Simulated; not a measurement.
# Sn4Ir4, a composed functional: a self-consistent calculation at fixed positions

Program: an electronic-structure code (development build), plane waves with its own PAW datasets. The cell is a known structure type with other elements put in, at an estimated volume. It was generated, and needn't be a real material.

## Input

Lengths are in Å, energies in eV and positions fractional. Keys for the starting density, mixing and convergence are left out.

```yaml
crystal:
  lattice:
    - [4.10943831, 0.0, 0.0]
    - [0.0, 10.61051225, 0.0]
    - [0.0, 0.0, 3.77726672]
  atoms:
    - { symbol: Sn, position: [0.115, 0.118, 0.25] }
    - { symbol: Sn, position: [0.885, 0.882, 0.75] }
    - { symbol: Sn, position: [0.615, 0.382, 0.75] }
    - { symbol: Sn, position: [0.385, 0.618, 0.25] }
    - { symbol: Ir, position: [0.478, 0.85, 0.25] }
    - { symbol: Ir, position: [0.522, 0.15, 0.75] }
    - { symbol: Ir, position: [0.978, 0.65, 0.75] }
    - { symbol: Ir, position: [0.022, 0.35, 0.25] }
kpoints:
  mp_grid: { grid: [5, 2, 5], shift: [0.5, 0.5, 0.5] }
magnetization:
  spin_polarized: false
scf:
  occupations: { method: fermi_dirac, width: 0.0156 }
  lower_state_search: "off"
hamiltonian:
  pseudopotentials: { kind: paw }
  xc: { exchange: b88, correlation: pbe }
basis:
  ecutwfc: 420
```

## Result

- Free energy: -72071.8510 eV per cell, -9008.9814 eV per atom (its zero depends on the PAW datasets)
- Energy extrapolated to zero smearing: -72071.8480 eV per cell
- Valence electrons: 124
- k-points at the start of the run: 9
- Spin: not polarised

Electrons near each atom are the smooth valence density's integral over a sphere (radii in Å: Sn 1.40, Ir 1.40). The spheres may overlap, only waves up to 11 Å⁻¹ are summed, and the values aren't ionic charges.

| Atom | Electrons |
|---|---|
| Sn 1 | 12.48 |
| Sn 2 | 12.48 |
| Sn 3 | 12.48 |
| Sn 4 | 12.48 |
| Ir 5 | 16.01 |
| Ir 6 | 16.01 |
| Ir 7 | 16.01 |
| Ir 8 | 16.01 |

Long-wave Fourier components of the smooth valence density, as the integral over the cell of the density times exp(-iG·r), in electrons:

| h k l | d, Å | Re | Im |
|---|---|---|---|
| 0 2 0 | 5.305 | -13.7 | 0.00 |
| 1 1 0 | 3.832 | -6.88 | 0.00 |
| 1 -1 0 | 3.832 | -6.88 | 0.00 |
| 1 2 0 | 3.249 | -17.5 | 0.00 |
| 1 -2 0 | 3.249 | 17.5 | 0.00 |
| 0 2 1 | 3.077 | 5.86 | 0.00 |
| 0 2 -1 | 3.077 | -5.86 | 0.00 |
| 1 0 1 | 2.781 | -25.0 | 0.00 |
| 1 0 -1 | 2.781 | 25.0 | 0.00 |
| 1 1 1 | 2.690 | -43.3 | 0.00 |
| 1 1 -1 | 2.690 | 43.3 | 0.00 |
| 1 -1 1 | 2.690 | 43.3 | 0.00 |
| 1 -1 -1 | 2.690 | -43.3 | 0.00 |
| 1 3 0 | 2.681 | 20.0 | 0.00 |

This state isn't known to be the ground state.
